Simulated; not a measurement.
# I6Rb2Pt, r2SCAN: a self-consistent calculation at fixed positions

Program: an electronic-structure code (development build), plane waves with its own PAW datasets. The cell is a crystal's, with a point defect. It was generated, and needn't be a real material.

## Input

Lengths are in Å, energies in eV and positions fractional. Keys for the starting density, mixing and convergence are left out.

```yaml
crystal:
  lattice:
    - [0.150632, 5.656266, 5.728331]
    - [5.908438, -0.03837, 5.917333]
    - [5.870491, 5.807321, -0.000423]
  atoms:
    - { symbol: I, position: [0.249138, 0.249115, 0.248825] }
    - { symbol: Rb, position: [0.7562, 0.754412, 0.750407] }
    - { symbol: I, position: [0.258989, 0.235234, 0.759899] }
    - { symbol: Rb, position: [0.752322, 0.768176, 0.238043] }
    - { symbol: I, position: [0.769089, 0.236147, 0.232103] }
    - { symbol: I, position: [0.236821, 0.766201, 0.753212] }
    - { symbol: I, position: [0.239495, 0.760221, 0.240501] }
    - { symbol: I, position: [0.765856, 0.246298, 0.759278] }
    - { symbol: Pt, position: [0.990538, 0.007664, 0.005983] }
kpoints:
  mp_grid: { grid: [3, 3, 3], shift: [0.0, 0.0, 0.5] }
magnetization:
  spin_polarized: false
scf:
  occupations: { method: fermi_dirac }
  lower_state_search: "off"
hamiltonian:
  pseudopotentials: { kind: paw }
  xc: r2scan
basis:
  ecutwfc: 500
```

## Result

- Free energy: -64265.9782 eV per cell, -7140.6642 eV per atom (its zero depends on the PAW datasets)
- Energy extrapolated to zero smearing: -64265.8420 eV per cell
- Valence electrons: 138
- k-points at the start of the run: 14
- Spin: not polarised

Electrons near each atom are the smooth valence density's integral over a sphere (radii in Å: I 1.40, Rb 1.40, Pt 1.40). The spheres may overlap, only waves up to 11 Å⁻¹ are summed, and the values aren't ionic charges.

| Atom | Electrons |
|---|---|
| I 1 | 14.97 |
| Rb 2 | 7.43 |
| I 3 | 15.00 |
| Rb 4 | 7.49 |
| I 5 | 15.06 |
| I 6 | 15.04 |
| I 7 | 15.05 |
| I 8 | 15.04 |
| Pt 9 | 16.87 |

Long-wave Fourier components of the smooth valence density, as the integral over the cell of the density times exp(-iG·r), in electrons:

| h k l | d, Å | Re | Im |
|---|---|---|---|
| 0 1 0 | 6.792 | 22.9 | -16.6 |
| 0 0 1 | 6.736 | 21.5 | -0.57 |
| 1 1 1 | 6.732 | 20.1 | -0.38 |
| 1 0 0 | 6.504 | 21.1 | -15.0 |
| 1 1 0 | 5.818 | 30.8 | -0.87 |
| 0 1 1 | 5.811 | 15.6 | -2.83 |
| 1 0 1 | 5.748 | 15.4 | 0.40 |
| 1 2 1 | 4.181 | 13.7 | -2.88 |
| 0 1 -1 | 4.159 | 13.8 | -1.93 |
| 1 1 2 | 4.128 | 0.19 | -2.71 |
| 1 -1 0 | 4.046 | -0.17 | 0.28 |
| 1 0 -1 | 4.046 | 13.6 | 2.75 |
| 2 1 1 | 4.023 | 13.6 | 2.98 |
| 1 2 0 | 3.563 | 11.2 | 12.8 |

This state isn't known to be the ground state.
